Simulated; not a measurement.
# Rb2PtCl6, r2SCAN: a self-consistent calculation at fixed positions

Program: an electronic-structure code (development build), plane waves with its own PAW datasets. The cell is disordered. It was generated, and needn't be a real material.

## Input

Lengths are in Å, energies in eV and positions fractional. Keys for the starting density, mixing and convergence are left out.

```yaml
crystal:
  lattice:
    - [5.469611, 0.486275, -1.649509]
    - [-1.361635, 7.140995, 0.062883]
    - [-0.244829, 0.356147, 6.518042]
  atoms:
    - { symbol: Rb, position: [0.677092, 0.201378, 0.819798] }
    - { symbol: Rb, position: [0.311912, 0.944764, 0.250761] }
    - { symbol: Pt, position: [0.139701, 0.564519, 0.558023] }
    - { symbol: Cl, position: [0.956048, 0.93213, 0.587341] }
    - { symbol: Cl, position: [0.824037, 0.647822, 0.776003] }
    - { symbol: Cl, position: [0.966431, 0.232971, 0.373013] }
    - { symbol: Cl, position: [0.475941, 0.766592, 0.871765] }
    - { symbol: Cl, position: [0.624892, 0.579705, 0.225935] }
    - { symbol: Cl, position: [0.264756, 0.366051, 0.007875] }
kpoints:
  mp_grid: { grid: [4, 3, 3], shift: [0.0, 0.5, 0.5] }
magnetization:
  spin_polarized: false
scf:
  occupations: { method: fermi_dirac }
  lower_state_search: "off"
hamiltonian:
  pseudopotentials: { kind: paw }
  xc: r2scan
basis:
  ecutwfc: 500
```

## Result

- Free energy: -25597.8460 eV per cell, -2844.2051 eV per atom (its zero depends on the PAW datasets)
- Energy extrapolated to zero smearing: -25597.7029 eV per cell
- Valence electrons: 78
- k-points at the start of the run: 19
- Spin: not polarised

Electrons near each atom are the smooth valence density's integral over a sphere (radii in Å: Rb 1.40, Pt 1.40, Cl 1.28). The spheres may overlap, only waves up to 11 Å⁻¹ are summed, and the values aren't ionic charges.

| Atom | Electrons |
|---|---|
| Rb 1 | 7.45 |
| Rb 2 | 7.45 |
| Pt 3 | 16.47 |
| Cl 4 | 6.09 |
| Cl 5 | 6.08 |
| Cl 6 | 6.10 |
| Cl 7 | 6.16 |
| Cl 8 | 6.07 |
| Cl 9 | 6.15 |

Long-wave Fourier components of the smooth valence density, as its integral over the cell times exp(-iG·r), in electrons:

| h k l | d, Å | Re | Im |
|---|---|---|---|
| 0 1 0 | 7.229 | -12.1 | 7.66 |
| 0 0 1 | 6.188 | -8.94 | 7.74 |
| 1 0 0 | 5.418 | 7.59 | -6.64 |
| 1 0 -1 | 4.911 | -14.8 | 1.73 |
| 0 1 1 | 4.798 | -0.86 | -10.1 |
| 0 1 -1 | 4.610 | 9.21 | -0.76 |
| 1 -1 0 | 4.513 | -7.96 | 7.42 |
| 1 -1 -1 | 4.275 | 11.6 | 2.78 |
| 1 1 0 | 4.178 | -1.38 | 2.85 |
| 1 1 -1 | 3.878 | 15.5 | -7.91 |
| 0 2 0 | 3.615 | 3.24 | -8.83 |
| 1 0 1 | 3.560 | -23.9 | 9.15 |
| 1 -1 1 | 3.232 | 5.93 | -8.59 |
| 0 2 1 | 3.177 | -5.30 | 2.52 |

This state isn't known to be the ground state.
